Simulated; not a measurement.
# Cu3NbS4, PBE: a self-consistent calculation at fixed positions

Program: an electronic-structure code (development build), plane waves with its own PAW datasets. The cell is strained, with displaced atoms. It was generated, and needn't be a real material.

## Input

Lengths are in Å, energies in eV and positions fractional. Keys for the starting density, mixing and convergence are left out.

```yaml
crystal:
  lattice:
    - [5.451934, -0.01275, 0.023222]
    - [-0.01275, 5.546158, -0.012104]
    - [0.023222, -0.012104, 5.571573]
  atoms:
    - { symbol: Cu, position: [0.495787, 0.000383, 0.998231] }
    - { symbol: Cu, position: [0.991162, 0.507034, 0.990505] }
    - { symbol: Cu, position: [0.995758, 0.001322, 0.498903] }
    - { symbol: Nb, position: [0.998811, 0.004661, 0.992471] }
    - { symbol: S, position: [0.240887, 0.257319, 0.248182] }
    - { symbol: S, position: [0.242688, 0.755706, 0.772593] }
    - { symbol: S, position: [0.764464, 0.749695, 0.233222] }
    - { symbol: S, position: [0.769665, 0.245851, 0.783765] }
kpoints:
  mp_grid: { grid: [4, 3, 3], shift: [0.5, 0.0, 0.5] }
magnetization:
  spin_polarized: false
scf:
  occupations: { method: fermi_dirac }
  lower_state_search: "off"
hamiltonian:
  pseudopotentials: { kind: paw }
  xc: pbe
basis:
  ecutwfc: 420
```

## Result

- Free energy: -28040.5959 eV per cell, -3505.0745 eV per atom (its zero depends on the PAW datasets)
- Energy extrapolated to zero smearing: -28040.5958 eV per cell
- Valence electrons: 94
- k-points at the start of the run: 18
- Spin: not polarised

Electrons near each atom are the smooth valence density's integral over a sphere (radii in Å: Cu 1.40, Nb 1.40, S 1.32). The spheres may overlap, only waves up to 11 Å⁻¹ are summed, and the values aren't ionic charges.

| Atom | Electrons |
|---|---|
| Cu 1 | 18.71 |
| Cu 2 | 18.92 |
| Cu 3 | 18.59 |
| Nb 4 | 11.89 |
| S 5 | 5.37 |
| S 6 | 5.51 |
| S 7 | 5.46 |
| S 8 | 5.64 |

Long-wave Fourier components of the smooth valence density, as the integral over the cell of the density times exp(-iG·r), in electrons:

| h k l | d, Å | Re | Im |
|---|---|---|---|
| 0 0 1 | 5.571 | 30.0 | 1.44 |
| 0 1 0 | 5.546 | 27.8 | 0.28 |
| 1 0 0 | 5.452 | 29.1 | 0.97 |
| 0 1 -1 | 3.939 | -7.24 | 0.71 |
| 0 1 1 | 3.922 | -7.44 | 0.58 |
| 1 0 1 | 3.913 | -7.31 | 1.85 |
| 1 -1 0 | 3.897 | -7.33 | -0.90 |
| 1 0 -1 | 3.880 | -7.30 | -0.45 |
| 1 1 0 | 3.879 | -7.43 | -0.50 |
| 1 -1 1 | 3.207 | -38.2 | -14.4 |
| 1 1 1 | 3.188 | -36.4 | 9.59 |
| 1 -1 -1 | 3.180 | -38.0 | 9.96 |
| 1 1 -1 | 3.179 | -37.3 | -11.5 |
| 0 0 2 | 2.786 | 39.6 | 3.84 |

This state isn't known to be the ground state.
